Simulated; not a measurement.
# Ru4Pu2, PBE: a self-consistent calculation at fixed positions

Program: an electronic-structure code (development build), plane waves with its own PAW datasets. The cell matches entry 1522327 of the Crystallography Open Database, at 1.044 times its volume per atom.

## Input

Lengths are in Å, energies in eV and positions fractional. Keys for the starting density, mixing and convergence are left out.

```yaml
crystal:
  lattice:
    - [0.0, 3.789554, 3.789554]
    - [3.789554, 0.0, 3.789554]
    - [3.789554, 3.789554, 0.0]
  atoms:
    - { symbol: Ru, position: [0.625, 0.625, 0.625] }
    - { symbol: Ru, position: [0.125, 0.625, 0.625] }
    - { symbol: Ru, position: [0.625, 0.625, 0.125] }
    - { symbol: Ru, position: [0.625, 0.125, 0.625] }
    - { symbol: Pu, position: [0.0, 0.0, 0.0] }
    - { symbol: Pu, position: [0.25, 0.25, 0.25] }
kpoints:
  mp_grid: { grid: [4, 4, 4], shift: [0.0, 0.0, 0.0] }
magnetization:
  spin_polarized: false
scf:
  occupations: { method: fermi_dirac, width: 0.0515 }
  lower_state_search: "off"
hamiltonian:
  pseudopotentials: { kind: paw }
  xc: pbe
basis:
  ecutwfc: 420
```

## Result

- Free energy: -53655.7568 eV per cell, -8942.6261 eV per atom (its zero depends on the PAW datasets)
- Energy extrapolated to zero smearing: -53655.6501 eV per cell
- Valence electrons: 96
- k-points at the start of the run: 8
- Spin: not polarised

Electrons near each atom are the smooth valence density's integral over a sphere (radii in Å: Ru 1.40, Pu 1.40). The spheres may overlap, only waves up to 11 Å⁻¹ are summed, and the values aren't ionic charges.

| Atom | Electrons |
|---|---|
| Ru 1 | 15.22 |
| Ru 2 | 15.22 |
| Ru 3 | 15.22 |
| Ru 4 | 15.22 |
| Pu 5 | 13.29 |
| Pu 6 | 13.29 |

Long-wave Fourier components of the smooth valence density, as the integral over the cell of the density times exp(-iG·r), in electrons:

| h k l | d, Å | Re | Im |
|---|---|---|---|
| 0 1 0 | 4.376 | -6.81 | 6.81 |
| 1 0 0 | 4.376 | -6.81 | 6.81 |
| 0 0 1 | 4.376 | -6.81 | 6.81 |
| 1 1 1 | 4.376 | -6.81 | -6.81 |
| 1 -1 0 | 2.680 | 12.3 | 0.00 |
| 1 2 1 | 2.680 | 12.3 | 0.00 |
| 2 1 1 | 2.680 | 12.3 | 0.00 |
| 0 1 -1 | 2.680 | 12.3 | 0.00 |
| 1 0 -1 | 2.680 | 12.3 | 0.00 |
| 1 1 2 | 2.680 | 12.3 | 0.00 |
| 0 2 1 | 2.285 | 14.6 | 14.6 |
| 2 0 1 | 2.285 | 14.6 | 14.6 |
| 1 1 -1 | 2.285 | 14.6 | -14.6 |
| 1 2 0 | 2.285 | 14.6 | 14.6 |

This state isn't known to be the ground state.
